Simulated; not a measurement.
# Au4Si4Ce2, PBE: a self-consistent calculation at fixed positions

Program: an electronic-structure code (development build), plane waves with its own PAW datasets. The cell is strained, with displaced atoms. It was generated, and needn't be a real material.

## Input

Lengths are in Å, energies in eV and positions fractional. Keys for the starting density, mixing and convergence are left out.

```yaml
crystal:
  lattice:
    - [-2.173981, 6.554126, 5.1949]
    - [4.35692, 0.002329, 0.00083]
    - [2.178639, 2.187589, -5.196577]
  atoms:
    - { symbol: Au, position: [0.361608, 0.247174, 0.877714] }
    - { symbol: Au, position: [0.879545, 0.222482, 0.375708] }
    - { symbol: Au, position: [0.130437, 0.798931, 0.599744] }
    - { symbol: Au, position: [0.644586, 0.749563, 0.146652] }
    - { symbol: Si, position: [0.203474, 0.341315, 0.411063] }
    - { symbol: Si, position: [0.674248, 0.373875, 0.920437] }
    - { symbol: Si, position: [0.341671, 0.641096, 0.132968] }
    - { symbol: Si, position: [0.784235, 0.563504, 0.528057] }
    - { symbol: Ce, position: [0.017527, 0.974022, 0.048893] }
    - { symbol: Ce, position: [0.50879, 0.975674, 0.495807] }
kpoints:
  mp_grid: { grid: [3, 5, 4], shift: [0.5, 0.5, 0.5] }
magnetization:
  spin_polarized: false
scf:
  occupations: { method: fermi_dirac }
  lower_state_search: "off"
hamiltonian:
  pseudopotentials: { kind: paw }
  xc: pbe
basis:
  ecutwfc: 420
```

## Result

- Free energy: -68295.6211 eV per cell, -6829.5621 eV per atom (its zero depends on the PAW datasets)
- Energy extrapolated to zero smearing: -68295.3886 eV per cell
- Valence electrons: 116
- k-points at the start of the run: 30
- Spin: not polarised

Electrons near each atom are the smooth valence density's integral over a sphere (radii in Å: Au 1.40, Si 1.40, Ce 1.40). The spheres may overlap, only waves up to 11 Å⁻¹ are summed, and the values aren't ionic charges.

| Atom | Electrons |
|---|---|
| Au 1 | 17.96 |
| Au 2 | 18.02 |
| Au 3 | 18.00 |
| Au 4 | 18.22 |
| Si 5 | 3.80 |
| Si 6 | 3.36 |
| Si 7 | 3.57 |
| Si 8 | 3.79 |
| Ce 9 | 9.28 |
| Ce 10 | 9.34 |

Long-wave Fourier components of the smooth valence density, as the integral over the cell of the density times exp(-iG·r), in electrons:

| h k l | d, Å | Re | Im |
|---|---|---|---|
| 1 0 0 | 8.057 | 0.90 | -0.72 |
| 0 0 1 | 5.431 | -4.44 | -8.13 |
| 1 0 -1 | 5.197 | -45.5 | 2.59 |
| 1 0 1 | 4.030 | 9.44 | -3.29 |
| 2 0 0 | 4.029 | 1.81 | -2.04 |
| 0 1 0 | 4.019 | 14.8 | 0.89 |
| 1 -1 -1 | 4.018 | 4.08 | -0.44 |
| 0 1 1 | 3.834 | -0.28 | -2.82 |
| 1 -1 0 | 3.831 | 7.28 | -1.98 |
| 2 0 -1 | 3.754 | -0.93 | 3.92 |
| 1 1 0 | 3.400 | 2.50 | -3.33 |
| 2 -1 -1 | 3.396 | -4.84 | 0.88 |
| 1 1 1 | 3.087 | -34.1 | 2.57 |
| 2 -1 0 | 3.084 | -33.4 | -2.62 |

This state isn't known to be the ground state. Spin polarisation was switched off, and a magnetic state may lie much lower.
